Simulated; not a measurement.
# Ba2H2CoI, r2SCAN: a self-consistent calculation at fixed positions

Program: an electronic-structure code (development build), plane waves with its own PAW datasets. The cell is a crystal's, with a point defect. It was generated, and needn't be a real material.

## Input

Lengths are in Å, energies in eV and positions fractional. Keys for the starting density, mixing and convergence are left out.

```yaml
crystal:
  lattice:
    - [4.486833, -0.003658, -0.009984]
    - [-0.003658, 4.506442, 0.009756]
    - [-0.016269, 0.015897, 7.320321]
  atoms:
    - { symbol: Ba, position: [0.010286, 0.476559, 0.185236] }
    - { symbol: Ba, position: [0.503988, 0.998414, 0.823874] }
    - { symbol: H, position: [0.971125, 0.022976, 0.998773] }
    - { symbol: H, position: [0.486079, 0.491896, 0.005855] }
    - { symbol: Co, position: [0.002432, 0.548543, 0.692503] }
    - { symbol: I, position: [0.532644, 0.994392, 0.333179] }
kpoints:
  mp_grid: { grid: [4, 4, 3], shift: [0.5, 0.5, 0.0] }
magnetization:
  spin_polarized: false
scf:
  occupations: { method: gaussian, width: 0.0526 }
  lower_state_search: "off"
hamiltonian:
  pseudopotentials: { kind: paw }
  xc: r2scan
basis:
  ecutwfc: 500
```

## Result

- Free energy: -24620.7431 eV per cell, -4103.4572 eV per atom (its zero depends on the PAW datasets)
- Energy extrapolated to zero smearing: -24620.7274 eV per cell
- Valence electrons: 56
- k-points at the start of the run: 24
- Spin: not polarised

Electrons near each atom are the smooth valence density's integral over a sphere (radii in Å: Ba 1.40, H 0.66, Co 1.39, I 1.40). The spheres may overlap, only waves up to 11 Å⁻¹ are summed, and the values aren't ionic charges.

| Atom | Electrons |
|---|---|
| Ba 1 | 7.42 |
| Ba 2 | 7.40 |
| H 3 | 0.65 |
| H 4 | 0.65 |
| Co 5 | 16.04 |
| I 6 | 15.20 |

Long-wave Fourier components of the smooth valence density, as its integral over the cell times exp(-iG·r), in electrons:

| h k l | d, Å | Re | Im |
|---|---|---|---|
| 0 0 1 | 7.320 | -4.53 | 1.51 |
| 0 1 0 | 4.506 | -0.78 | 3.89 |
| 1 0 0 | 4.487 | 1.75 | 2.33 |
| 0 1 1 | 3.845 | -5.37 | -16.2 |
| 1 0 -1 | 3.833 | -1.21 | -15.6 |
| 0 1 -1 | 3.830 | 3.20 | 11.9 |
| 1 0 1 | 3.818 | 2.67 | 13.4 |
| 0 0 2 | 3.660 | -20.4 | 1.42 |
| 1 -1 0 | 3.182 | -28.6 | 0.05 |
| 1 1 0 | 3.177 | -28.6 | 5.77 |
| 1 -1 -1 | 2.925 | 1.96 | 3.50 |
| 1 1 -1 | 2.914 | 10.4 | 0.39 |
| 1 1 1 | 2.914 | 5.40 | -4.67 |
| 1 -1 1 | 2.912 | 13.7 | -2.17 |

This state isn't known to be the ground state.
